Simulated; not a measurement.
# As8Zn2Sr2, a composed functional: a self-consistent calculation at fixed positions

Program: an electronic-structure code (development build), plane waves with its own PAW datasets. The cell is a known structure type with other elements put in, then strained and with its atoms displaced. It was generated, and needn't be a real material.

## Input

Lengths are in Å, energies in eV and positions fractional. Keys for the starting density, mixing and convergence are left out.

```yaml
crystal:
  lattice:
    - [0.031808, 6.1619, -0.030738]
    - [6.045217, 0.031808, -0.157688]
    - [3.207214, 3.129739, -6.490249]
  atoms:
    - { symbol: As, position: [0.223377, 0.319004, 0.837548] }
    - { symbol: As, position: [0.073681, 0.191402, 0.335804] }
    - { symbol: As, position: [0.942151, 0.848326, 0.824692] }
    - { symbol: As, position: [0.589305, 0.484192, 0.337223] }
    - { symbol: As, position: [0.515341, 0.933511, 0.665024] }
    - { symbol: As, position: [0.684861, 0.058869, 0.159554] }
    - { symbol: As, position: [0.816355, 0.411093, 0.664504] }
    - { symbol: As, position: [0.156684, 0.772074, 0.164961] }
    - { symbol: Zn, position: [0.998724, 0.001341, 0.999241] }
    - { symbol: Zn, position: [0.750949, 0.247147, 0.50168] }
    - { symbol: Sr, position: [0.499929, 0.497455, 0.000353] }
    - { symbol: Sr, position: [0.25837, 0.747296, 0.503397] }
kpoints:
  mp_grid: { grid: [3, 4, 3], shift: [0.0, 0.0, 0.5] }
magnetization:
  spin_polarized: false
scf:
  occupations: { method: cold, width: 0.0664 }
  lower_state_search: "off"
hamiltonian:
  pseudopotentials: { kind: paw }
  xc: { exchange: { pbe: 0.82, slater: 0.18 }, correlation: lyp }
basis:
  ecutwfc: 420
```

## Result

- Free energy: -52297.7846 eV per cell, -4358.1487 eV per atom (its zero depends on the PAW datasets)
- Energy extrapolated to zero smearing: -52297.7847 eV per cell
- Valence electrons: 164
- k-points at the start of the run: 19
- Spin: not polarised

Electrons near each atom are the smooth valence density's integral over a sphere (radii in Å: As 1.40, Zn 1.40, Sr 1.40). The spheres may overlap, only waves up to 11 Å⁻¹ are summed, and the values aren't ionic charges.

| Atom | Electrons |
|---|---|
| As 1 | 14.40 |
| As 2 | 14.30 |
| As 3 | 14.17 |
| As 4 | 14.25 |
| As 5 | 14.38 |
| As 6 | 14.38 |
| As 7 | 14.18 |
| As 8 | 14.26 |
| Zn 9 | 13.54 |
| Zn 10 | 13.35 |
| Sr 11 | 8.39 |
| Sr 12 | 8.42 |

Long-wave Fourier components of the smooth valence density, as its integral over the cell times exp(-iG·r), in electrons:

| h k l | d, Å | Re | Im |
|---|---|---|---|
| 0 0 1 | 6.389 | -0.46 | 0.98 |
| 0 1 1 | 5.574 | 12.4 | 11.3 |
| 1 0 1 | 5.571 | 11.7 | -10.2 |
| 1 0 0 | 5.529 | 11.9 | 10.2 |
| 0 1 0 | 5.353 | 11.6 | -11.2 |
| 1 1 1 | 4.335 | 0.68 | 0.82 |
| 1 -1 0 | 4.291 | 0.42 | 1.38 |
| 1 1 2 | 3.663 | 33.4 | -0.52 |
| 1 -1 -1 | 3.614 | 29.5 | 1.74 |
| 0 1 2 | 3.570 | 16.3 | -18.6 |
| 1 0 2 | 3.520 | 14.7 | 15.6 |
| 1 1 0 | 3.515 | 30.9 | -0.91 |
| 1 -1 1 | 3.513 | 32.3 | -0.61 |
| 1 0 -1 | 3.488 | 15.6 | -16.0 |

This state isn't known to be the ground state.
